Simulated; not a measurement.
# PrAs, PBE +U: a self-consistent calculation at fixed positions

Program: an electronic-structure code (development build), plane waves with its own PAW datasets. The cell is a known structure type with other elements put in, at an estimated volume. It was generated, and needn't be a real material.

## Input

Lengths are in Å, energies in eV and positions fractional. Keys for the starting density, mixing and convergence are left out.

```yaml
crystal:
  lattice:
    - [0.0, 2.94486698, 2.94486698]
    - [2.94486698, 0.0, 2.94486698]
    - [2.94486698, 2.94486698, 0.0]
  atoms:
    - { symbol: Pr, position: [0.0, 0.0, 0.0], spin: 2.0 }
    - { symbol: As, position: [0.5, 0.5, 0.5] }
kpoints:
  mp_grid: { grid: [5, 5, 5], shift: [0.0, 0.0, 0.0] }
magnetization:
  spin_polarized: true
scf:
  occupations: { method: fermi_dirac }
hamiltonian:
  pseudopotentials: { kind: paw }
  xc: pbe
  hubbard:
    projectors: all-electron-ortho-atomic
    sites: [{ species: Pr, l: f, u_eff: 5.33 }]
basis:
  ecutwfc: 420
```

## Result

- Free energy: -11792.9367 eV per cell, -5896.4684 eV per atom (its zero depends on the PAW datasets)
- Energy extrapolated to zero smearing: -11792.9285 eV per cell
- Valence electrons: 28
- k-points at the start of the run: 63 (the crystal's symmetry wasn't imposed)
- Spin: collinear
- Total spin moment of the cell: about 2.0 μB

Electrons near each atom are the smooth valence density's integral over a sphere (radii in Å: Pr 1.40, As 1.40). The spheres may overlap, only waves up to 11 Å⁻¹ are summed, and the values aren't ionic charges. The spin moments are the program's own, from other spheres that don't overlap.

| Atom | Electrons | Spin moment, μB |
|---|---|---|
| Pr 1 | 10.44 | 1.97 |
| As 2 | 14.27 | -0.04 |

Eigenvalues of the Hubbard occupation matrices (spin up; spin down):

- Pr 1 4f: 0.01 0.01 0.01 0.01 0.01 1.00 1.00; 0.00 0.00 0.00 0.00 0.01 0.01 0.01

Long-wave Fourier components of the smooth valence density, as its integral over the cell times exp(-iG·r), in electrons:

| h k l | d, Å | Re | Im |
|---|---|---|---|
| 0 0 1 | 3.400 | -4.39 | 0.00 |
| 0 1 0 | 3.400 | -4.41 | 0.00 |
| 1 0 0 | 3.400 | -4.41 | 0.00 |
| 1 1 1 | 3.400 | -4.41 | 0.00 |
| 0 1 1 | 2.945 | 15.4 | 0.00 |
| 1 0 1 | 2.945 | 15.4 | 0.00 |
| 1 1 0 | 2.945 | 15.4 | 0.00 |
| 0 1 -1 | 2.082 | 10.1 | 0.00 |
| 1 0 -1 | 2.082 | 10.1 | 0.00 |
| 1 1 2 | 2.082 | 10.1 | 0.00 |
| 1 -1 0 | 2.082 | 10.1 | 0.00 |
| 1 2 1 | 2.082 | 10.1 | 0.00 |
| 2 1 1 | 2.082 | 10.1 | 0.00 |
| 0 1 2 | 1.776 | -4.59 | 0.00 |

This state isn't known to be the ground state. An open f shell has many self-consistent states, and a run often ends in a higher one.
